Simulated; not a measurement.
# Ba3O8P2, r2SCAN: a self-consistent calculation at fixed positions

Program: an electronic-structure code (development build), plane waves with its own PAW datasets. The cell matches entry 8103717 of the Crystallography Open Database, at 1.004 times its volume per atom.

## Input

Lengths are in Å, energies in eV and positions fractional. Keys for the starting density, mixing and convergence are left out.

```yaml
crystal:
  lattice:
    - [2.032054, -5.214635, 0.0]
    - [2.032054, -2.211387, -4.722519]
    - [5.674845, 5.214635, 0.0]
  atoms:
    - { symbol: Ba, position: [0.416, 0.792, 0.624] }
    - { symbol: Ba, position: [0.584, 0.208, 0.376] }
    - { symbol: O, position: [0.674, 0.663, 0.011] }
    - { symbol: O, position: [0.326, 0.337, 0.989] }
    - { symbol: Ba, position: [0.0, 0.0, 0.0] }
    - { symbol: O, position: [0.027, 0.258, 0.312] }
    - { symbol: O, position: [0.027, 0.715, 0.312] }
    - { symbol: O, position: [0.57, 0.715, 0.312] }
    - { symbol: O, position: [0.973, 0.742, 0.688] }
    - { symbol: O, position: [0.43, 0.285, 0.688] }
    - { symbol: O, position: [0.973, 0.285, 0.688] }
    - { symbol: P, position: [0.824, 0.588, 0.236] }
    - { symbol: P, position: [0.176, 0.412, 0.764] }
kpoints:
  mp_grid: { grid: [4, 4, 3], shift: [0.0, 0.0, 0.0] }
magnetization:
  spin_polarized: false
scf:
  occupations: { method: fermi_dirac }
  lower_state_search: "off"
hamiltonian:
  pseudopotentials: { kind: paw }
  xc: r2scan
basis:
  ecutwfc: 500
```

## Result

- Free energy: -23980.2983 eV per cell, -1844.6383 eV per atom (its zero depends on the PAW datasets)
- Energy extrapolated to zero smearing: -23980.2983 eV per cell
- Valence electrons: 88
- k-points at the start of the run: 17
- Spin: not polarised

Electrons near each atom are the smooth valence density's integral over a sphere (radii in Å: Ba 1.40, O 0.95, P 1.39). The spheres may overlap, only waves up to 11 Å⁻¹ are summed, and the values aren't ionic charges.

| Atom | Electrons |
|---|---|
| Ba 1 | 7.38 |
| Ba 2 | 7.38 |
| O 3 | 5.85 |
| O 4 | 5.85 |
| Ba 5 | 7.33 |
| O 6 | 5.90 |
| O 7 | 5.90 |
| O 8 | 5.90 |
| O 9 | 5.90 |
| O 10 | 5.90 |
| O 11 | 5.90 |
| P 12 | 9.20 |
| P 13 | 9.20 |

Long-wave Fourier components of the smooth valence density, as its integral over the cell times exp(-iG·r), in electrons:

| h k l | d, Å | Re | Im |
|---|---|---|---|
| 0 0 1 | 6.997 | -4.26 | 0.00 |
| 1 0 -1 | 4.723 | -6.75 | 0.00 |
| 1 1 0 | 4.723 | -6.75 | 0.00 |
| 0 1 0 | 4.723 | -6.75 | 0.00 |
| 1 0 0 | 4.400 | 4.82 | 0.00 |
| 1 1 -1 | 4.400 | 4.82 | 0.00 |
| 0 1 1 | 4.400 | 4.82 | 0.00 |
| 1 0 -2 | 3.561 | -6.26 | 0.00 |
| 1 1 1 | 3.561 | -6.26 | 0.00 |
| 0 1 -1 | 3.561 | -6.26 | 0.00 |
| 0 0 2 | 3.498 | -10.7 | 0.00 |
| 1 0 1 | 3.173 | 7.41 | 0.00 |
| 0 1 2 | 3.173 | 7.41 | 0.00 |
| 1 1 -2 | 3.173 | 7.41 | 0.00 |

This state isn't known to be the ground state.
